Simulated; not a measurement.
# In2Os4Al2, a composed functional: a self-consistent calculation at fixed positions

Program: an electronic-structure code (development build), plane waves with its own PAW datasets. The cell is a known structure type with other elements put in, at an estimated volume. It was generated, and needn't be a real material.

## Input

Lengths are in Å, energies in eV and positions fractional. Keys for the starting density, mixing and convergence are left out.

```yaml
crystal:
  lattice:
    - [3.24070631, 0.0, 0.0]
    - [1.62035315, -9.26885968, 0.0]
    - [0.0, 0.0, -4.55919301]
  atoms:
    - { symbol: In, position: [0.03863, 0.92274, 0.75] }
    - { symbol: In, position: [0.96137, 0.07726, 0.25] }
    - { symbol: Os, position: [0.21876, 0.56248, 0.75] }
    - { symbol: Os, position: [0.78124, 0.43752, 0.25] }
    - { symbol: Al, position: [0.80094, 0.39812, 0.75] }
    - { symbol: Al, position: [0.19906, 0.60188, 0.25] }
    - { symbol: Os, position: [0.37994, 0.24012, 0.75] }
    - { symbol: Os, position: [0.62006, 0.75988, 0.25] }
kpoints:
  mp_grid: { grid: [6, 2, 4], shift: [0.0, 0.5, 0.5] }
magnetization:
  spin_polarized: false
scf:
  occupations: { method: fermi_dirac }
  lower_state_search: "off"
hamiltonian:
  pseudopotentials: { kind: paw }
  xc: { exchange: rpbe, correlation: pbe }
basis:
  ecutwfc: 420
```

## Result

- Free energy: -57872.0029 eV per cell, -7234.0004 eV per atom (its zero depends on the PAW datasets)
- Energy extrapolated to zero smearing: -57871.8413 eV per cell
- Valence electrons: 96
- k-points at the start of the run: 12
- Spin: not polarised

Electrons near each atom are the smooth valence density's integral over a sphere (radii in Å: In 1.40, Os 1.40, Al 1.40). The spheres may overlap, only waves up to 11 Å⁻¹ are summed, and the values aren't ionic charges.

| Atom | Electrons |
|---|---|
| In 1 | 11.45 |
| In 2 | 11.45 |
| Os 3 | 15.17 |
| Os 4 | 15.17 |
| Al 5 | 4.53 |
| Al 6 | 4.53 |
| Os 7 | 14.88 |
| Os 8 | 14.88 |

Long-wave Fourier components of the smooth valence density, as its integral over the cell times exp(-iG·r), in electrons:

| h k l | d, Å | Re | Im |
|---|---|---|---|
| 0 1 0 | 9.269 | -8.59 | 0.00 |
| 0 2 0 | 4.634 | 5.09 | 0.00 |
| 0 1 1 | 4.091 | 7.28 | 0.00 |
| 0 1 -1 | 4.091 | -7.28 | 0.00 |
| 0 2 1 | 3.250 | 1.39 | 0.00 |
| 0 2 -1 | 3.250 | -1.39 | 0.00 |
| 1 0 0 | 3.192 | 5.51 | 0.00 |
| 1 1 0 | 3.192 | 5.51 | 0.00 |
| 0 3 0 | 3.090 | -8.44 | 0.00 |
| 1 2 0 | 2.870 | 11.6 | 0.00 |
| 1 -1 0 | 2.870 | 11.6 | 0.00 |
| 1 0 1 | 2.615 | 28.4 | 0.00 |
| 1 0 -1 | 2.615 | -28.4 | 0.00 |
| 1 1 1 | 2.615 | -28.4 | 0.00 |

This state isn't known to be the ground state.
